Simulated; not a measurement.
# As2Co2Na2Ge, a composed functional: a self-consistent calculation at fixed positions

Program: an electronic-structure code (development build), plane waves with its own PAW datasets. The cell is a crystal's, with a point defect. It was generated, and needn't be a real material.

## Input

Lengths are in Å, energies in eV and positions fractional. Keys for the starting density, mixing and convergence are left out.

```yaml
crystal:
  lattice:
    - [4.498375, -0.009095, 0.142271]
    - [-0.009095, 4.351771, -0.088889]
    - [0.229657, -0.143486, 7.252574]
  atoms:
    - { symbol: As, position: [0.234736, 0.260856, 0.22333] }
    - { symbol: As, position: [0.75455, 0.75112, 0.796208] }
    - { symbol: Co, position: [0.748911, 0.234678, 0.994524] }
    - { symbol: Co, position: [0.251439, 0.757002, 0.000487] }
    - { symbol: Na, position: [0.281417, 0.251242, 0.637313] }
    - { symbol: Na, position: [0.727746, 0.749635, 0.36217] }
    - { symbol: Ge, position: [0.806231, 0.738342, 0.049056] }
kpoints:
  mp_grid: { grid: [4, 4, 3], shift: [0.0, 0.0, 0.0] }
magnetization:
  spin_polarized: false
scf:
  occupations: { method: fermi_dirac }
  lower_state_search: "off"
hamiltonian:
  pseudopotentials: { kind: paw }
  xc: { exchange: { rpw86: 0.14, pbe: 0.86 }, correlation: vwn5 }
basis:
  ecutwfc: 420
```

## Result

- Free energy: -27443.4385 eV per cell, -3920.4912 eV per atom (its zero depends on the PAW datasets)
- Energy extrapolated to zero smearing: -27443.3243 eV per cell
- Valence electrons: 96
- k-points at the start of the run: 26
- Spin: not polarised

Electrons near each atom are the smooth valence density's integral over a sphere (radii in Å: As 1.40, Co 1.39, Na 1.40, Ge 1.40). The spheres may overlap, only waves up to 11 Å⁻¹ are summed, and the values aren't ionic charges.

| Atom | Electrons |
|---|---|
| As 1 | 13.88 |
| As 2 | 14.83 |
| Co 3 | 16.78 |
| Co 4 | 16.89 |
| Na 5 | 8.18 |
| Na 6 | 8.39 |
| Ge 7 | 14.71 |

Long-wave Fourier components of the smooth valence density, as its integral over the cell times exp(-iG·r), in electrons:

| h k l | d, Å | Re | Im |
|---|---|---|---|
| 0 0 1 | 7.237 | 40.0 | -3.86 |
| 1 0 0 | 4.492 | 2.83 | 11.1 |
| 0 1 0 | 4.349 | 0.37 | 11.6 |
| 1 0 1 | 3.929 | -3.90 | 9.02 |
| 0 1 -1 | 3.796 | 8.76 | 10.7 |
| 1 0 -1 | 3.713 | 14.0 | 13.2 |
| 0 1 1 | 3.664 | -6.23 | 12.8 |
| 0 0 2 | 3.619 | 13.7 | -2.97 |
| 1 -1 0 | 3.128 | 17.2 | -2.35 |
| 1 1 0 | 3.121 | -17.8 | 3.94 |
| 1 -1 1 | 2.950 | -18.5 | -5.90 |
| 1 0 2 | 2.909 | -15.2 | 6.47 |
| 1 1 1 | 2.882 | 18.4 | 6.37 |
| 1 1 -1 | 2.850 | 21.5 | -0.45 |

This state isn't known to be the ground state.
